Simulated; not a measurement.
# Nd2Sb4Ag2, r2SCAN +U: a self-consistent calculation at fixed positions

Program: an electronic-structure code (development build), plane waves with its own PAW datasets. The cell is a known structure type with other elements put in, then strained and with its atoms displaced. It was generated, and needn't be a real material.

## Input

Lengths are in Å, energies in eV and positions fractional. Keys for the starting density, mixing and convergence are left out.

```yaml
crystal:
  lattice:
    - [4.196435, 0.049226, -0.002851]
    - [0.049226, 4.219392, -0.032702]
    - [-0.006987, -0.080148, 10.584193]
  atoms:
    - { symbol: Nd, position: [0.189056, 0.211678, 0.250996], spin: 3.0 }
    - { symbol: Nd, position: [0.734709, 0.78463, 0.734117], spin: -3.0 }
    - { symbol: Sb, position: [0.239098, 0.33412, 0.831326] }
    - { symbol: Sb, position: [0.747309, 0.8022, 0.204375] }
    - { symbol: Ag, position: [0.788928, 0.266743, 0.024384] }
    - { symbol: Ag, position: [0.22622, 0.722764, 0.010719] }
    - { symbol: Sb, position: [0.727759, 0.204159, 0.526625] }
    - { symbol: Sb, position: [0.200888, 0.741915, 0.499745] }
kpoints:
  mp_grid: { grid: [4, 4, 2], shift: [0.0, 0.0, 0.5] }
magnetization:
  spin_polarized: true
scf:
  occupations: { method: fermi_dirac }
hamiltonian:
  pseudopotentials: { kind: paw }
  xc: r2scan
  hubbard:
    projectors: all-electron-ortho-atomic
    sites: [{ species: Nd, l: f, u_eff: 3.36 }]
basis:
  ecutwfc: 500
```

## Result

- Free energy: -55897.7154 eV per cell, -6987.2144 eV per atom (its zero depends on the PAW datasets)
- Energy extrapolated to zero smearing: -55897.6944 eV per cell
- Valence electrons: 126
- k-points at the start of the run: 16
- Spin: collinear
- Total spin moment of the cell: about 0.0 μB

Electrons near each atom are the smooth valence density's integral over a sphere (radii in Å: Nd 1.40, Sb 1.40, Ag 1.40). The spheres may overlap, only waves up to 11 Å⁻¹ are summed, and the values aren't ionic charges. The spin moments are the program's own, from other spheres that don't overlap.

| Atom | Electrons | Spin moment, μB |
|---|---|---|
| Nd 1 | 11.68 | 2.98 |
| Nd 2 | 11.60 | -3.03 |
| Sb 3 | 13.38 | 0.02 |
| Sb 4 | 13.47 | -0.02 |
| Ag 5 | 18.21 | 0.00 |
| Ag 6 | 18.26 | 0.00 |
| Sb 7 | 13.27 | 0.00 |
| Sb 8 | 13.22 | 0.00 |

Long-wave Fourier components of the smooth valence density, as its integral over the cell times exp(-iG·r), in electrons:

| h k l | d, Å | Re | Im |
|---|---|---|---|
| 0 0 1 | 10.583 | 17.7 | -2.97 |
| 0 0 2 | 5.292 | 18.2 | -9.31 |
| 0 1 0 | 4.218 | 0.54 | 1.28 |
| 1 0 0 | 4.196 | 10.9 | 0.79 |
| 0 1 -1 | 3.939 | -10.1 | 4.38 |
| 1 0 -1 | 3.902 | 1.64 | 0.46 |
| 1 0 1 | 3.899 | 7.04 | -7.88 |
| 0 1 1 | 3.898 | -6.64 | -10.4 |
| 0 0 3 | 3.528 | -7.75 | 2.30 |
| 0 1 -2 | 3.323 | -13.2 | 4.42 |
| 1 0 -2 | 3.289 | -15.8 | -4.27 |
| 1 0 2 | 3.286 | 24.7 | -4.33 |
| 0 1 2 | 3.274 | 3.28 | -8.20 |
| 1 1 0 | 3.010 | 12.3 | 10.2 |

This state isn't known to be the ground state. An open f shell has many self-consistent states, and a run often ends in a higher one.
